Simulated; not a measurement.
# Zn2V4O8, a composed functional: a self-consistent calculation at fixed positions

Program: an electronic-structure code (development build), plane waves with its own PAW datasets. The cell is a known structure type with other elements put in, at an estimated volume. It was generated, and needn't be a real material.

## Input

Lengths are in Å, energies in eV and positions fractional. Keys for the starting density, mixing and convergence are left out.

```yaml
crystal:
  lattice:
    - [0.0, 4.20086687, 4.20086687]
    - [4.20086687, 0.0, 4.20086687]
    - [4.20086687, 4.20086687, 0.0]
  atoms:
    - { symbol: Zn, position: [0.0, 0.0, 0.0] }
    - { symbol: Zn, position: [0.25, 0.25, 0.25] }
    - { symbol: V, position: [0.625, 0.625, 0.625] }
    - { symbol: V, position: [0.125, 0.625, 0.625] }
    - { symbol: V, position: [0.625, 0.625, 0.125] }
    - { symbol: V, position: [0.625, 0.125, 0.625] }
    - { symbol: O, position: [0.384, 0.384, 0.384] }
    - { symbol: O, position: [0.402, 0.866, 0.866] }
    - { symbol: O, position: [0.384, 0.384, 0.848] }
    - { symbol: O, position: [0.866, 0.402, 0.866] }
    - { symbol: O, position: [0.848, 0.384, 0.384] }
    - { symbol: O, position: [0.866, 0.866, 0.866] }
    - { symbol: O, position: [0.384, 0.848, 0.384] }
    - { symbol: O, position: [0.866, 0.866, 0.402] }
kpoints:
  mp_grid: { grid: [4, 4, 4], shift: [0.0, 0.0, 0.0] }
magnetization:
  spin_polarized: false
scf:
  occupations: { method: fermi_dirac, width: 0.0941 }
  lower_state_search: "off"
hamiltonian:
  pseudopotentials: { kind: paw }
  xc: { exchange: r2scan, correlation: pbesol }
basis:
  ecutwfc: 500
```

## Result

- Free energy: -22913.8270 eV per cell, -1636.7019 eV per atom (its zero depends on the PAW datasets)
- Energy extrapolated to zero smearing: -22913.6309 eV per cell
- Valence electrons: 124
- k-points at the start of the run: 8
- Spin: not polarised

Electrons near each atom are the smooth valence density's integral over a sphere (radii in Å: Zn 1.40, V 1.40, O 0.95). The spheres may overlap, only waves up to 11 Å⁻¹ are summed, and the values aren't ionic charges.

| Atom | Electrons |
|---|---|
| Zn 1 | 11.90 |
| Zn 2 | 11.90 |
| V 3 | 12.72 |
| V 4 | 12.72 |
| V 5 | 12.72 |
| V 6 | 12.72 |
| O 7 | 5.79 |
| O 8 | 5.79 |
| O 9 | 5.79 |
| O 10 | 5.79 |
| O 11 | 5.79 |
| O 12 | 5.79 |
| O 13 | 5.79 |
| O 14 | 5.79 |

Long-wave Fourier components of the smooth valence density, as its integral over the cell times exp(-iG·r), in electrons:

| h k l | d, Å | Re | Im |
|---|---|---|---|
| 0 0 1 | 4.851 | -7.38 | 7.38 |
| 0 1 0 | 4.851 | -7.38 | 7.38 |
| 1 0 0 | 4.851 | -7.38 | 7.38 |
| 1 1 1 | 4.851 | -7.38 | -7.38 |
| 0 1 -1 | 2.970 | 17.1 | 0.00 |
| 1 0 -1 | 2.970 | 17.1 | 0.00 |
| 1 1 2 | 2.970 | 17.1 | 0.00 |
| 1 2 1 | 2.970 | 17.1 | 0.00 |
| 1 -1 0 | 2.970 | 17.1 | 0.00 |
| 2 1 1 | 2.970 | 17.1 | 0.00 |
| 0 1 2 | 2.533 | 17.3 | 17.3 |
| 0 2 1 | 2.533 | 17.3 | 17.3 |
| 1 0 2 | 2.533 | 17.3 | 17.3 |
| 1 2 2 | 2.533 | 17.3 | -17.3 |

This state isn't known to be the ground state.
